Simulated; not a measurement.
# Cr2O6Tl2, r2SCAN +U: a self-consistent calculation at fixed positions

Program: an electronic-structure code (development build), plane waves with its own PAW datasets. The cell is a known structure type with other elements put in, at an estimated volume. It was generated, and needn't be a real material.

## Input

Lengths are in Å, energies in eV and positions fractional. Keys for the starting density, mixing and convergence are left out.

```yaml
crystal:
  lattice:
    - [0.0, 3.71026294, 3.71026294]
    - [3.71026294, 0.0, 3.71026294]
    - [3.71026294, 3.71026294, 0.0]
  atoms:
    - { symbol: Cr, position: [0.0, 0.0, 0.0], spin: 1.0 }
    - { symbol: Cr, position: [0.5, 0.5, 0.5], spin: -1.0 }
    - { symbol: O, position: [0.75, 0.25, 0.25] }
    - { symbol: O, position: [0.25, 0.75, 0.75] }
    - { symbol: O, position: [0.25, 0.75, 0.25] }
    - { symbol: O, position: [0.75, 0.25, 0.75] }
    - { symbol: O, position: [0.25, 0.25, 0.75] }
    - { symbol: O, position: [0.75, 0.75, 0.25] }
    - { symbol: Tl, position: [0.25, 0.25, 0.25] }
    - { symbol: Tl, position: [0.75, 0.75, 0.75] }
kpoints:
  mp_grid: { grid: [4, 4, 4], shift: [0.0, 0.0, 0.0] }
magnetization:
  spin_polarized: true
scf:
  occupations: { method: gaussian, width: 0.0107 }
hamiltonian:
  pseudopotentials: { kind: paw }
  xc: r2scan
  hubbard:
    projectors: all-electron-ortho-atomic
    sites: [{ species: Cr, l: d, u_eff: 5.5 }]
basis:
  ecutwfc: 500
```

## Result

- Free energy: -33083.9855 eV per cell, -3308.3986 eV per atom (its zero depends on the PAW datasets)
- Energy extrapolated to zero smearing: -33083.9852 eV per cell
- Valence electrons: 90
- k-points at the start of the run: 36 (the crystal's symmetry wasn't imposed)
- Spin: collinear
- Total spin moment of the cell: about 0.0 μB

Electrons near each atom are the smooth valence density's integral over a sphere (radii in Å: Cr 1.40, O 0.95, Tl 1.40). The spheres may overlap, only waves up to 11 Å⁻¹ are summed, and the values aren't ionic charges. The spin moments are the program's own, from other spheres that don't overlap.

| Atom | Electrons | Spin moment, μB |
|---|---|---|
| Cr 1 | 15.34 | 2.21 |
| Cr 2 | 15.34 | -2.21 |
| O 3 | 5.80 | 0.00 |
| O 4 | 5.80 | 0.00 |
| O 5 | 5.80 | 0.00 |
| O 6 | 5.80 | 0.00 |
| O 7 | 5.80 | 0.00 |
| O 8 | 5.80 | 0.00 |
| Tl 9 | 11.05 | 0.00 |
| Tl 10 | 11.05 | 0.00 |

Long-wave Fourier components of the smooth valence density, as its integral over the cell times exp(-iG·r), in electrons:

| h k l | d, Å | Re | Im |
|---|---|---|---|
| 0 1 1 | 3.710 | 14.2 | 0.00 |
| 1 0 1 | 3.710 | 14.2 | 0.00 |
| 1 1 0 | 3.710 | 14.2 | 0.00 |
| 0 1 -1 | 2.624 | 20.4 | 0.00 |
| 1 0 -1 | 2.624 | 20.4 | 0.00 |
| 1 2 1 | 2.624 | 20.4 | 0.00 |
| 1 -1 0 | 2.624 | 20.4 | 0.00 |
| 2 1 1 | 2.624 | 20.4 | 0.00 |
| 1 1 2 | 2.624 | 20.4 | 0.00 |
| 0 2 0 | 2.142 | -14.7 | 0.00 |
| 2 0 0 | 2.142 | -14.7 | 0.00 |
| 0 0 2 | 2.142 | -14.7 | 0.00 |
| 2 2 2 | 2.142 | -14.7 | 0.00 |
| 0 2 2 | 1.855 | 35.2 | 0.00 |

This state isn't known to be the ground state.
